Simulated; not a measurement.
# Yb2S4Rb2, r2SCAN: a self-consistent calculation at fixed positions

Program: an electronic-structure code (development build), plane waves with its own PAW datasets. The cell is a slab in vacuum. It was generated, and needn't be a real material.

## Input

Lengths are in Å, energies in eV and positions fractional. Keys for the starting density, mixing and convergence are left out.

```yaml
crystal:
  lattice:
    - [3.987174, 0.0, 0.0]
    - [2.006587, -3.465609, 0.0]
    - [0.0, 0.0, 22.385315]
  atoms:
    - { symbol: Yb, position: [0.297443, 0.279165, 0.225639] }
    - { symbol: Yb, position: [0.946217, 0.968852, 0.560535] }
    - { symbol: S, position: [0.944589, 0.947118, 0.284207] }
    - { symbol: S, position: [0.612317, 0.626654, 0.624678] }
    - { symbol: S, position: [0.565304, 0.625406, 0.154546] }
    - { symbol: S, position: [0.27765, 0.295879, 0.496754] }
    - { symbol: Rb, position: [0.9587, 0.963774, 0.052557] }
    - { symbol: Rb, position: [0.607773, 0.615745, 0.388456] }
kpoints:
  mp_grid: { grid: [5, 5, 1], shift: [0.5, 0.5, 0.0] }
magnetization:
  spin_polarized: false
scf:
  occupations: { method: fermi_dirac }
  lower_state_search: standard
hamiltonian:
  pseudopotentials: { kind: paw }
  xc: r2scan
basis:
  ecutwfc: 500
```

## Result

- Free energy: -37803.9460 eV per cell, -4725.4933 eV per atom (its zero depends on the PAW datasets)
- Energy extrapolated to zero smearing: -37803.7470 eV per cell
- Valence electrons: 90
- k-points at the start of the run: 13
- Spin: not polarised

Electrons near each atom are the smooth valence density's integral over a sphere (radii in Å: Yb 1.40, S 1.32, Rb 1.40). The spheres may overlap, only waves up to 11 Å⁻¹ are summed, and the values aren't ionic charges.

| Atom | Electrons |
|---|---|
| Yb 1 | 22.02 |
| Yb 2 | 21.98 |
| S 3 | 5.47 |
| S 4 | 5.25 |
| S 5 | 5.38 |
| S 6 | 5.38 |
| Rb 7 | 7.48 |
| Rb 8 | 7.49 |

Long-wave Fourier components of the smooth valence density, as the integral over the cell of the density times exp(-iG·r), in electrons:

| h k l | d, Å | Re | Im |
|---|---|---|---|
| 0 0 1 | 22.385 | -25.0 | -29.8 |
| 0 0 2 | 11.193 | 0.91 | -28.4 |
| 0 0 3 | 7.462 | -14.7 | 33.4 |
| 0 0 4 | 5.596 | 12.9 | -13.3 |
| 0 0 5 | 4.477 | 20.4 | -0.64 |
| 0 0 6 | 3.731 | -21.9 | -28.5 |
| 0 1 0 | 3.466 | 12.7 | -6.90 |
| 1 1 0 | 3.462 | 5.80 | 11.8 |
| 1 0 0 | 3.450 | 9.33 | -5.33 |
| 0 1 1 | 3.425 | -23.2 | 3.04 |
| 0 1 -1 | 3.425 | 5.93 | -12.3 |
| 1 1 1 | 3.421 | -5.84 | 13.2 |
| 1 1 -1 | 3.421 | -14.2 | -18.3 |
| 1 0 1 | 3.410 | -24.6 | 3.07 |

This state isn't known to be the ground state.
